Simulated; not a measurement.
# Ca2O, a composed functional: a self-consistent calculation at fixed positions

Program: an electronic-structure code (development build), plane waves with its own PAW datasets. The system is an isolated atom, molecule or cluster in a periodic box.

## Input

Lengths are in Å, energies in eV and positions fractional. Keys for the starting density, mixing and convergence are left out.

```yaml
crystal:
  lattice:
    - [11.231486, 0.0, 0.0]
    - [0.0, 13.337825, 0.0]
    - [0.0, 0.0, 10.381103]
  atoms:
    - { symbol: Ca, position: [0.415267338, 0.577532656, 0.544006209] }
    - { symbol: Ca, position: [0.437149887, 0.349687406, 0.550715418] }
    - { symbol: O, position: [0.584732662, 0.650312594, 0.449284582] }
kpoints:
  mp_grid: { grid: [1, 1, 1], shift: [0.0, 0.0, 0.0] }
magnetization:
  spin_polarized: false
scf:
  occupations: { method: gaussian, width: 0.0171 }
  lower_state_search: "off"
hamiltonian:
  pseudopotentials: { kind: paw }
  xc: { exchange: rpbe, correlation: pbe }
basis:
  ecutwfc: 420
```

## Result

- Free energy: -4206.6020 eV per cell, -1402.2007 eV per atom (its zero depends on the PAW datasets)
- Energy extrapolated to zero smearing: -4206.6020 eV per cell
- Valence electrons: 26
- k-points at the start of the run: 1
- Spin: not polarised

Electrons near each atom are the smooth valence density's integral over a sphere (radii in Å: Ca 1.40, O 0.95). The spheres may overlap, only waves up to 11 Å⁻¹ are summed, and the values aren't ionic charges.

| Atom | Electrons |
|---|---|
| Ca 1 | 8.43 |
| Ca 2 | 8.30 |
| O 3 | 5.34 |

Long-wave Fourier components of the smooth valence density, as its integral over the cell times exp(-iG·r), in electrons:

| h k l | d, Å | Re | Im |
|---|---|---|---|
| 0 1 0 | 13.338 | -17.5 | 2.00 |
| 1 0 0 | 11.232 | -21.9 | -4.73 |
| 0 0 1 | 10.381 | -23.4 | 3.23 |
| 1 1 0 | 8.591 | 11.2 | 2.63 |
| 1 -1 0 | 8.591 | 18.2 | 5.42 |
| 0 1 1 | 8.192 | 18.7 | -4.58 |
| 0 1 -1 | 8.192 | 13.1 | 0.53 |
| 1 0 1 | 7.623 | 23.1 | 1.49 |
| 1 0 -1 | 7.623 | 16.6 | 6.99 |
| 0 2 0 | 6.669 | 0.47 | -4.61 |
| 1 1 1 | 6.619 | -14.9 | 0.38 |
| 1 1 -1 | 6.619 | -5.57 | -4.82 |
| 1 -1 1 | 6.619 | -16.2 | -3.36 |
| 1 -1 -1 | 6.619 | -16.7 | -6.73 |

This state isn't known to be the ground state.
